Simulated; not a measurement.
# CuO2H2, HSE06: a self-consistent calculation at fixed positions

Program: an electronic-structure code (development build), plane waves with its own PAW datasets. The cell is a known structure type with other elements put in, at an estimated volume. It was generated, and needn't be a real material.

## Input

Lengths are in Å, energies in eV and positions fractional. Keys for the starting density, mixing and convergence are left out.

```yaml
crystal:
  lattice:
    - [1.62183097, 2.80909097, 0.0]
    - [-1.62183097, 2.80909097, 0.0]
    - [0.0, 0.0, 4.47126297]
  atoms:
    - { symbol: Cu, position: [0.0, 0.0, 0.0], spin: 1.0 }
    - { symbol: O, position: [0.3333, 0.3334, 0.226] }
    - { symbol: O, position: [0.6667, 0.6666, 0.774] }
    - { symbol: H, position: [0.3333, 0.3334, 0.446] }
    - { symbol: H, position: [0.6667, 0.6666, 0.554] }
kpoints:
  mp_grid: { grid: [6, 6, 4], shift: [0, 0, 0] }
magnetization:
  spin_polarized: true
scf:
  occupations: { method: fermi_dirac, width: 0.0355 }
hamiltonian:
  pseudopotentials: { kind: paw }
  xc: hse06
basis:
  ecutwfc: 420
```

## Result

- Free energy: -7789.2386 eV per cell, -1557.8477 eV per atom (its zero depends on the PAW datasets)
- Energy extrapolated to zero smearing: -7789.2386 eV per cell
- Valence electrons: 33
- k-points at the start of the run: 47
- Spin: collinear
- Total spin moment of the cell: about 1.0 μB

Electrons near each atom are the smooth valence density's integral over a sphere (radii in Å: Cu 1.40, O 0.95, H 0.66). The spheres may overlap, only waves up to 11 Å⁻¹ are summed, and the values aren't ionic charges. The spin moments are the program's own, from other spheres that don't overlap.

| Atom | Electrons | Spin moment, μB |
|---|---|---|
| Cu 1 | 18.40 | 0.82 |
| O 2 | 5.87 | 0.04 |
| O 3 | 5.87 | 0.04 |
| H 4 | 1.01 | 0.00 |
| H 5 | 1.01 | 0.00 |

Long-wave Fourier components of the smooth valence density, as its integral over the cell times exp(-iG·r), in electrons:

| h k l | d, Å | Re | Im |
|---|---|---|---|
| 0 0 1 | 4.471 | 16.8 | 0.00 |
| 0 1 0 | 2.809 | 9.21 | 0.00 |
| 1 0 0 | 2.809 | 9.20 | 0.00 |
| 1 1 0 | 2.809 | 9.20 | 0.00 |
| 0 1 1 | 2.379 | 5.94 | 0.00 |
| 0 1 -1 | 2.379 | 19.4 | 0.00 |
| 1 0 1 | 2.379 | 5.98 | 0.00 |
| 1 0 -1 | 2.379 | 19.3 | 0.00 |
| 1 1 1 | 2.379 | 19.3 | 0.00 |
| 1 1 -1 | 2.379 | 5.98 | 0.00 |
| 0 0 2 | 2.236 | 6.06 | 0.00 |
| 0 1 2 | 1.749 | 11.3 | 0.00 |
| 0 1 -2 | 1.749 | 13.4 | 0.00 |
| 1 0 2 | 1.749 | 11.5 | 0.00 |

This state isn't known to be the ground state.
